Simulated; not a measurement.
# Hg2CdSnBr4, PBE: a self-consistent calculation at fixed positions

Program: an electronic-structure code (development build), plane waves with its own PAW datasets. The cell is a known structure type with other elements put in, then strained and with its atoms displaced. It was generated, and needn't be a real material.

## Input

Lengths are in Å, energies in eV and positions fractional. Keys for the starting density, mixing and convergence are left out.

```yaml
crystal:
  lattice:
    - [-4.102972, 4.166034, 3.552353]
    - [4.222595, -4.151886, 3.675481]
    - [4.082077, 4.130991, -3.535837]
  atoms:
    - { symbol: Hg, position: [0.482486, 0.000377, 0.486428] }
    - { symbol: Hg, position: [0.97331, 0.502044, 0.494634] }
    - { symbol: Cd, position: [0.508458, 0.517709, 0.999552] }
    - { symbol: Sn, position: [0.018745, 0.021757, 0.011917] }
    - { symbol: Br, position: [0.388839, 0.376314, 0.350361] }
    - { symbol: Br, position: [0.52257, 0.893669, 0.940703] }
    - { symbol: Br, position: [0.031511, 0.047793, 0.64984] }
    - { symbol: Br, position: [0.910145, 0.564955, 0.007624] }
kpoints:
  mp_grid: { grid: [4, 3, 3], shift: [0.5, 0.5, 0.0] }
magnetization:
  spin_polarized: false
scf:
  occupations: { method: fermi_dirac }
  lower_state_search: "off"
hamiltonian:
  pseudopotentials: { kind: paw }
  xc: pbe
basis:
  ecutwfc: 420
```

## Result

- Free energy: -53040.6249 eV per cell, -6630.0781 eV per atom (its zero depends on the PAW datasets)
- Energy extrapolated to zero smearing: -53040.6178 eV per cell
- Valence electrons: 102
- k-points at the start of the run: 18
- Spin: not polarised

Electrons near each atom are the smooth valence density's integral over a sphere (radii in Å: Hg 1.40, Cd 1.40, Sn 1.40, Br 1.40). The spheres may overlap, only waves up to 11 Å⁻¹ are summed, and the values aren't ionic charges.

| Atom | Electrons |
|---|---|
| Hg 1 | 18.51 |
| Hg 2 | 18.51 |
| Cd 3 | 18.52 |
| Sn 4 | 12.22 |
| Br 5 | 6.12 |
| Br 6 | 6.02 |
| Br 7 | 6.08 |
| Br 8 | 6.05 |

Long-wave Fourier components of the smooth valence density, as its integral over the cell times exp(-iG·r), in electrons:

| h k l | d, Å | Re | Im |
|---|---|---|---|
| 1 -1 0 | 5.883 | -1.44 | -4.30 |
| 0 0 1 | 5.853 | -1.58 | -1.14 |
| 0 1 0 | 5.542 | -5.28 | 0.71 |
| 1 0 0 | 5.460 | -5.68 | -0.23 |
| 0 1 -1 | 5.438 | -4.60 | 1.40 |
| 1 0 -1 | 5.362 | -4.76 | -0.52 |
| 1 -1 -1 | 4.151 | 48.3 | 4.72 |
| 1 -1 1 | 4.148 | 43.8 | 5.05 |
| 1 1 -1 | 3.612 | 38.2 | -6.96 |
| 1 -2 0 | 3.345 | -4.28 | 10.7 |
| 0 1 1 | 3.340 | -8.51 | 9.99 |
| 1 -2 1 | 3.322 | -5.43 | 6.36 |
| 1 0 1 | 3.321 | -7.64 | 6.48 |
| 2 -1 0 | 3.291 | -2.53 | -11.0 |

This state isn't known to be the ground state.
